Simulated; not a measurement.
# Pd2BrF3, PBE +U: a self-consistent calculation at fixed positions

Program: an electronic-structure code (development build), plane waves with its own PAW datasets. The cell is a crystal's, with a point defect. It was generated, and needn't be a real material.

## Input

Lengths are in Å, energies in eV and positions fractional. Keys for the starting density, mixing and convergence are left out.

```yaml
crystal:
  lattice:
    - [5.651774, 0.059615, 0.223501]
    - [0.059615, 5.423278, 0.053599]
    - [0.152612, 0.036599, 3.659645]
  atoms:
    - { symbol: Pd, position: [0.00114, 0.007354, 0.989235] }
    - { symbol: Pd, position: [0.502995, 0.498272, 0.503035] }
    - { symbol: Br, position: [0.312218, 0.301455, 0.997378] }
    - { symbol: F, position: [0.196022, 0.807141, 0.501423] }
    - { symbol: F, position: [0.691479, 0.696539, 0.996582] }
    - { symbol: F, position: [0.806599, 0.196946, 0.49295] }
kpoints:
  mp_grid: { grid: [3, 4, 5], shift: [0.0, 0.0, 0.0] }
magnetization:
  spin_polarized: true
scf:
  occupations: { method: fermi_dirac }
hamiltonian:
  pseudopotentials: { kind: paw }
  xc: pbe
  hubbard:
    projectors: all-electron-ortho-atomic
    sites:
      - { species: Pd, l: d, u_eff: 2.32 }
      - { species: F, l: p, u_eff: 0.0 }
    v: [{ species: [Pd, F], l: [d, p], v: 0.25, r_cut: 2.761 }]
basis:
  ecutwfc: 420
```

## Result

- Free energy: -19148.6519 eV per cell, -3191.4420 eV per atom (its zero depends on the PAW datasets)
- Energy extrapolated to zero smearing: -19148.6250 eV per cell
- Valence electrons: 64
- k-points at the start of the run: 31
- Spin: collinear
- Total spin moment of the cell: about 0.2 μB

Electrons near each atom are the smooth valence density's integral over a sphere (radii in Å: Pd 1.40, Br 1.40, F 0.96). The spheres may overlap, only waves up to 11 Å⁻¹ are summed, and the values aren't ionic charges. The spin moments are the program's own, from other spheres that don't overlap.

| Atom | Electrons | Spin moment, μB |
|---|---|---|
| Pd 1 | 16.75 | 1.09 |
| Pd 2 | 17.01 | -0.90 |
| Br 3 | 6.31 | -0.04 |
| F 4 | 6.59 | 0.07 |
| F 5 | 6.59 | -0.05 |
| F 6 | 6.60 | 0.06 |

Long-wave Fourier components of the smooth valence density, as its integral over the cell times exp(-iG·r), in electrons:

| h k l | d, Å | Re | Im |
|---|---|---|---|
| 1 0 0 | 5.637 | 0.04 | 1.32 |
| 0 1 0 | 5.422 | 0.57 | 0.27 |
| 1 1 0 | 3.948 | 31.5 | -2.33 |
| 1 -1 0 | 3.868 | 27.6 | 0.00 |
| 0 0 1 | 3.650 | -2.19 | 1.14 |
| 1 0 1 | 3.183 | 17.2 | 2.54 |
| 0 1 1 | 3.054 | 16.6 | 2.53 |
| 0 1 -1 | 3.002 | 16.9 | 1.70 |
| 1 0 -1 | 2.957 | 15.9 | 1.85 |
| 2 0 0 | 2.818 | 8.27 | -2.20 |
| 1 1 1 | 2.779 | -16.2 | -1.58 |
| 1 -1 1 | 2.713 | 15.4 | 2.02 |
| 0 2 0 | 2.711 | 7.52 | -2.34 |
| 1 -1 -1 | 2.601 | 14.5 | -0.42 |

This state isn't known to be the ground state.
